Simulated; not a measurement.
# As4Pa2, PBE: a self-consistent calculation at fixed positions

Program: an electronic-structure code (development build), plane waves with its own PAW datasets. The cell matches entry 8000223 of the Crystallography Open Database, at 1.038 times its volume per atom.

## Input

Lengths are in Å, energies in eV and positions fractional. Keys for the starting density, mixing and convergence are left out.

```yaml
crystal:
  lattice:
    - [4.017264, 0.0, 0.0]
    - [0.0, 4.017264, 0.0]
    - [0.0, 0.0, 8.227899]
  atoms:
    - { symbol: As, position: [0.0, 0.5, 0.33] }
    - { symbol: As, position: [0.5, 0.0, 0.67] }
    - { symbol: As, position: [0.0, 0.0, 0.0] }
    - { symbol: As, position: [0.5, 0.5, 0.0] }
    - { symbol: Pa, position: [0.0, 0.5, 0.735] }
    - { symbol: Pa, position: [0.5, 0.0, 0.265] }
kpoints:
  mp_grid: { grid: [5, 5, 3], shift: [0.0, 0.0, 0.0] }
magnetization:
  spin_polarized: false
scf:
  occupations: { method: fermi_dirac }
  lower_state_search: "off"
hamiltonian:
  pseudopotentials: { kind: paw }
  xc: pbe
basis:
  ecutwfc: 420
```

## Result

- Free energy: -46725.4507 eV per cell, -7787.5751 eV per atom (its zero depends on the PAW datasets)
- Energy extrapolated to zero smearing: -46725.3816 eV per cell
- Valence electrons: 86
- k-points at the start of the run: 12
- Spin: not polarised

Electrons near each atom are the smooth valence density's integral over a sphere (radii in Å: As 1.40, Pa 1.40). The spheres may overlap, only waves up to 11 Å⁻¹ are summed, and the values aren't ionic charges.

| Atom | Electrons |
|---|---|
| As 1 | 14.24 |
| As 2 | 14.24 |
| As 3 | 14.14 |
| As 4 | 14.14 |
| Pa 5 | 9.70 |
| Pa 6 | 9.70 |

Long-wave Fourier components of the smooth valence density, as its integral over the cell times exp(-iG·r), in electrons:

| h k l | d, Å | Re | Im |
|---|---|---|---|
| 0 0 1 | 8.228 | 12.5 | 0.00 |
| 0 0 2 | 4.114 | -3.42 | 0.00 |
| 0 1 1 | 3.610 | 0.00 | 7.36 |
| 0 1 -1 | 3.610 | 0.00 | -7.36 |
| 1 0 1 | 3.610 | 0.00 | -7.36 |
| 1 0 -1 | 3.610 | 0.00 | 7.36 |
| 0 1 2 | 2.874 | 0.00 | -15.1 |
| 0 1 -2 | 2.874 | 0.00 | 15.1 |
| 1 0 2 | 2.874 | 0.00 | 15.1 |
| 1 0 -2 | 2.874 | 0.00 | -15.1 |
| 1 1 0 | 2.841 | -8.30 | 0.00 |
| 1 -1 0 | 2.841 | -8.30 | 0.00 |
| 0 0 3 | 2.743 | 39.8 | 0.00 |
| 1 1 1 | 2.685 | 28.2 | 0.00 |

This state isn't known to be the ground state.
